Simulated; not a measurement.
# Sm2S4K2Se, a composed functional: a self-consistent calculation at fixed positions

Program: an electronic-structure code (development build), plane waves with its own PAW datasets. The cell is a crystal's, with a point defect. It was generated, and needn't be a real material.

## Input

Lengths are in Å, energies in eV and positions fractional. Keys for the starting density, mixing and convergence are left out.

```yaml
crystal:
  lattice:
    - [6.554656, 3.396225, -0.014557]
    - [-2.383837, 3.740819, 0.074577]
    - [2.100591, 1.246282, 7.804527]
  atoms:
    - { symbol: Sm, position: [0.006783, 0.995893, 0.997847] }
    - { symbol: Sm, position: [0.494262, 0.493172, 0.998716] }
    - { symbol: S, position: [0.2459, 0.492664, 0.793715] }
    - { symbol: S, position: [0.7415, 0.015486, 0.779123] }
    - { symbol: S, position: [0.269878, 0.01355, 0.205628] }
    - { symbol: S, position: [0.767096, 0.503309, 0.201343] }
    - { symbol: K, position: [0.002789, 0.481165, 0.499671] }
    - { symbol: K, position: [0.513804, 0.001501, 0.488244] }
    - { symbol: Se, position: [0.349448, 0.852375, 0.81645] }
kpoints:
  mp_grid: { grid: [3, 4, 3], shift: [0.0, 0.0, 0.5] }
magnetization:
  spin_polarized: false
scf:
  occupations: { method: fermi_dirac, width: 0.0834 }
  lower_state_search: "off"
hamiltonian:
  pseudopotentials: { kind: paw }
  xc: { exchange: rpbe, correlation: lyp }
basis:
  ecutwfc: 420
```

## Result

- Free energy: -28683.0849 eV per cell, -3187.0094 eV per atom (its zero depends on the PAW datasets)
- Energy extrapolated to zero smearing: -28682.8213 eV per cell
- Valence electrons: 90
- k-points at the start of the run: 19
- Spin: not polarised

Electrons near each atom are the smooth valence density's integral over a sphere (radii in Å: Sm 1.40, S 1.32, K 1.40, Se 1.40). The spheres may overlap, only waves up to 11 Å⁻¹ are summed, and the values aren't ionic charges.

| Atom | Electrons |
|---|---|
| Sm 1 | 13.69 |
| Sm 2 | 13.68 |
| S 3 | 6.41 |
| S 4 | 5.30 |
| S 5 | 5.33 |
| S 6 | 5.30 |
| K 7 | 7.82 |
| K 8 | 7.92 |
| Se 9 | 16.19 |

Long-wave Fourier components of the smooth valence density, as its integral over the cell times exp(-iG·r), in electrons:

| h k l | d, Å | Re | Im |
|---|---|---|---|
| 0 0 1 | 7.806 | 24.2 | 13.4 |
| 1 0 0 | 7.019 | -8.83 | -12.3 |
| 1 0 1 | 6.222 | 6.96 | -13.8 |
| 1 0 -1 | 4.584 | -12.9 | 0.55 |
| 0 1 0 | 4.416 | 8.17 | 8.55 |
| 1 0 2 | 3.947 | 13.6 | -0.14 |
| 1 -1 0 | 3.910 | -4.40 | 0.09 |
| 0 0 2 | 3.903 | 11.8 | 9.84 |
| 0 1 1 | 3.902 | -6.25 | 11.2 |
| 0 1 -1 | 3.788 | 11.3 | -2.14 |
| 1 -1 1 | 3.702 | 13.4 | -13.2 |
| 2 0 1 | 3.631 | -5.15 | 2.18 |
| 1 1 0 | 3.587 | 10.7 | -11.0 |
| 2 0 0 | 3.509 | 13.9 | 11.1 |

This state isn't known to be the ground state.
